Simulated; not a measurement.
# Li2AgAl, PBE: a self-consistent calculation at fixed positions

Program: an electronic-structure code (development build), plane waves with its own PAW datasets. The cell is strained, with displaced atoms. It was generated, and needn't be a real material.

## Input

Lengths are in Å, energies in eV and positions fractional. Keys for the starting density, mixing and convergence are left out.

```yaml
crystal:
  lattice:
    - [0.000919, 3.100049, 3.098574]
    - [3.095143, 0.00189, 3.097604]
    - [3.096428, 3.100364, 0.000605]
  atoms:
    - { symbol: Li, position: [0.483447, 0.501812, 0.496983] }
    - { symbol: Ag, position: [0.710925, 0.749138, 0.750371] }
    - { symbol: Al, position: [0.96228, 0.991923, 0.033708] }
    - { symbol: Li, position: [0.247955, 0.231169, 0.241601] }
kpoints:
  mp_grid: { grid: [5, 5, 5], shift: [0.0, 0.5, 0.0] }
magnetization:
  spin_polarized: false
scf:
  occupations: { method: fermi_dirac }
  lower_state_search: "off"
hamiltonian:
  pseudopotentials: { kind: paw }
  xc: pbe
basis:
  ecutwfc: 420
```

## Result

- Free energy: -8538.3540 eV per cell, -2134.5885 eV per atom (its zero depends on the PAW datasets)
- Energy extrapolated to zero smearing: -8538.3286 eV per cell
- Valence electrons: 28
- k-points at the start of the run: 63
- Spin: not polarised

Electrons near each atom are the smooth valence density's integral over a sphere (radii in Å: Li 1.40, Ag 1.40, Al 1.40). The spheres may overlap, only waves up to 11 Å⁻¹ are summed, and the values aren't ionic charges.

| Atom | Electrons |
|---|---|
| Li 1 | 2.91 |
| Ag 2 | 18.21 |
| Al 3 | 2.09 |
| Li 4 | 2.89 |

Long-wave Fourier components of the smooth valence density, as the integral over the cell of the density times exp(-iG·r), in electrons:

| h k l | d, Å | Re | Im |
|---|---|---|---|
| 1 1 1 | 3.578 | 1.95 | -11.8 |
| 0 0 1 | 3.577 | -1.05 | 11.8 |
| 1 0 0 | 3.576 | -4.59 | 11.6 |
| 0 1 0 | 3.575 | -0.98 | 12.1 |
| 1 0 1 | 3.099 | -11.9 | -2.99 |
| 1 1 0 | 3.098 | -11.9 | -3.11 |
| 0 1 1 | 3.095 | -12.3 | -0.46 |
| 2 1 1 | 2.192 | 11.2 | 5.03 |
| 1 1 2 | 2.191 | 12.0 | 2.84 |
| 0 1 -1 | 2.190 | 12.3 | 0.12 |
| 1 0 -1 | 2.190 | 12.0 | 2.32 |
| 1 2 1 | 2.189 | 12.0 | 2.95 |
| 1 -1 0 | 2.189 | 12.1 | 2.22 |
| 2 1 2 | 1.869 | -4.74 | 4.86 |

This state isn't known to be the ground state.
